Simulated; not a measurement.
# BeSe, r2SCAN: a self-consistent calculation at fixed positions

Program: an electronic-structure code (development build), plane waves with its own PAW datasets. The cell is a known structure type with other elements put in, at an estimated volume. It was generated, and needn't be a real material.

## Input

Lengths are in Å, energies in eV and positions fractional. Keys for the starting density, mixing and convergence are left out.

```yaml
crystal:
  lattice:
    - [0.0, 2.619728, 2.619728]
    - [2.619728, 0.0, 2.619728]
    - [2.619728, 2.619728, 0.0]
  atoms:
    - { symbol: Be, position: [0.0, 0.0, 0.0] }
    - { symbol: Se, position: [0.25, 0.25, 0.25] }
kpoints:
  mp_grid: { grid: [6, 6, 6], shift: [0.0, 0.0, 0.0] }
magnetization:
  spin_polarized: false
scf:
  occupations: { method: fermi_dirac }
  lower_state_search: "off"
hamiltonian:
  pseudopotentials: { kind: paw }
  xc: r2scan
basis:
  ecutwfc: 500
```

## Result

- Free energy: -5573.3208 eV per cell, -2786.6604 eV per atom (its zero depends on the PAW datasets)
- Energy extrapolated to zero smearing: -5573.3208 eV per cell
- Valence electrons: 18
- k-points at the start of the run: 16
- Spin: not polarised

Electrons near each atom are the smooth valence density's integral over a sphere (radii in Å: Be 1.31, Se 1.40). The spheres may overlap, only waves up to 11 Å⁻¹ are summed, and the values aren't ionic charges.

| Atom | Electrons |
|---|---|
| Be 1 | 1.94 |
| Se 2 | 15.34 |

Long-wave Fourier components of the smooth valence density, as its integral over the cell times exp(-iG·r), in electrons:

| h k l | d, Å | Re | Im |
|---|---|---|---|
| 0 0 1 | 3.025 | 0.52 | -11.0 |
| 0 1 0 | 3.025 | 0.52 | -11.0 |
| 1 0 0 | 3.025 | 0.52 | -11.0 |
| 1 1 1 | 3.025 | 0.52 | 11.0 |
| 0 1 1 | 2.620 | -9.60 | 0.00 |
| 1 0 1 | 2.620 | -9.60 | 0.00 |
| 1 1 0 | 2.620 | -9.60 | 0.00 |
| 0 1 -1 | 1.852 | 7.15 | 0.00 |
| 1 0 -1 | 1.852 | 7.15 | 0.00 |
| 1 1 2 | 1.852 | 7.15 | 0.00 |
| 1 2 1 | 1.852 | 7.15 | 0.00 |
| 1 -1 0 | 1.852 | 7.15 | 0.00 |
| 2 1 1 | 1.852 | 7.15 | 0.00 |
| 0 1 2 | 1.580 | -0.11 | 5.92 |

This state isn't known to be the ground state.
